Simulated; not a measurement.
# P6Sr2, a composed functional: a self-consistent calculation at fixed positions

Program: an electronic-structure code (development build), plane waves with its own PAW datasets. The cell matches entry 1531295 of the Crystallography Open Database, at 0.980 times its volume per atom.

## Input

Lengths are in Å, energies in eV and positions fractional. Keys for the starting density, mixing and convergence are left out.

```yaml
crystal:
  lattice:
    - [4.569218, 3.620009, 0.0]
    - [4.569218, -3.620009, 0.0]
    - [2.249422, 0.0, -5.185683]
  atoms:
    - { symbol: P, position: [0.0105, 0.0105, 0.6906] }
    - { symbol: P, position: [0.9895, 0.9895, 0.3094] }
    - { symbol: Sr, position: [0.3382, 0.3382, 0.8523] }
    - { symbol: Sr, position: [0.6618, 0.6618, 0.1477] }
    - { symbol: P, position: [0.3964, 0.8844, 0.6795] }
    - { symbol: P, position: [0.1156, 0.6036, 0.3205] }
    - { symbol: P, position: [0.6036, 0.1156, 0.3205] }
    - { symbol: P, position: [0.8844, 0.3964, 0.6795] }
kpoints:
  mp_grid: { grid: [2, 2, 2], shift: [0, 0, 0] }
magnetization:
  spin_polarized: false
scf:
  occupations: { method: gaussian, width: 0.0182 }
hamiltonian:
  pseudopotentials: { kind: paw }
  xc:
    exchange: pbe
    correlation: pbe
    exx: { coeff: 0.339, omega: 0.103 }
total_charge: -2
basis:
  ecutwfc: 420
```

## Result

The hybrid ran on the mesh above. Its free energy and density were then corrected to a 4×4×4 mesh, by adding the change that a PBE run showed between the two meshes.

- Free energy: -11619.7327 eV per cell, -1452.4666 eV per atom (its zero depends on the PAW datasets)
- Valence electrons: 52
- k-points at the start of the run: 6
- Spin: not polarised

Electrons near each atom are the smooth valence density's integral over a sphere (radii in Å: P 1.39, Sr 1.40). The spheres may overlap, only waves up to 11 Å⁻¹ are summed, and the values aren't ionic charges.

| Atom | Electrons |
|---|---|
| P 1 | 4.98 |
| P 2 | 4.98 |
| Sr 3 | 8.17 |
| Sr 4 | 8.17 |
| P 5 | 4.88 |
| P 6 | 4.88 |
| P 7 | 4.88 |
| P 8 | 4.88 |

Long-wave Fourier components of the smooth valence density, as its integral over the cell times exp(-iG·r), in electrons:

| h k l | d, Å | Re | Im |
|---|---|---|---|
| 0 1 0 | 5.479 | -0.99 | 0.00 |
| 1 0 0 | 5.479 | -0.99 | 0.00 |
| 0 0 1 | 5.186 | 0.16 | 0.00 |
| 0 1 1 | 4.378 | 2.78 | 0.00 |
| 1 0 1 | 4.378 | 2.78 | 0.00 |
| 1 1 0 | 4.192 | -2.05 | 0.00 |
| 1 1 1 | 4.171 | -2.26 | 0.00 |
| 1 -1 0 | 3.620 | 6.06 | 0.00 |
| 0 1 -1 | 3.356 | -11.7 | 0.00 |
| 1 0 -1 | 3.356 | -11.7 | 0.00 |
| 1 -1 1 | 2.968 | 7.19 | 0.00 |
| 1 -1 -1 | 2.968 | 7.19 | 0.00 |
| 1 2 1 | 2.780 | 4.65 | 0.00 |
| 2 1 1 | 2.780 | 4.65 | 0.00 |

This state isn't known to be the ground state.
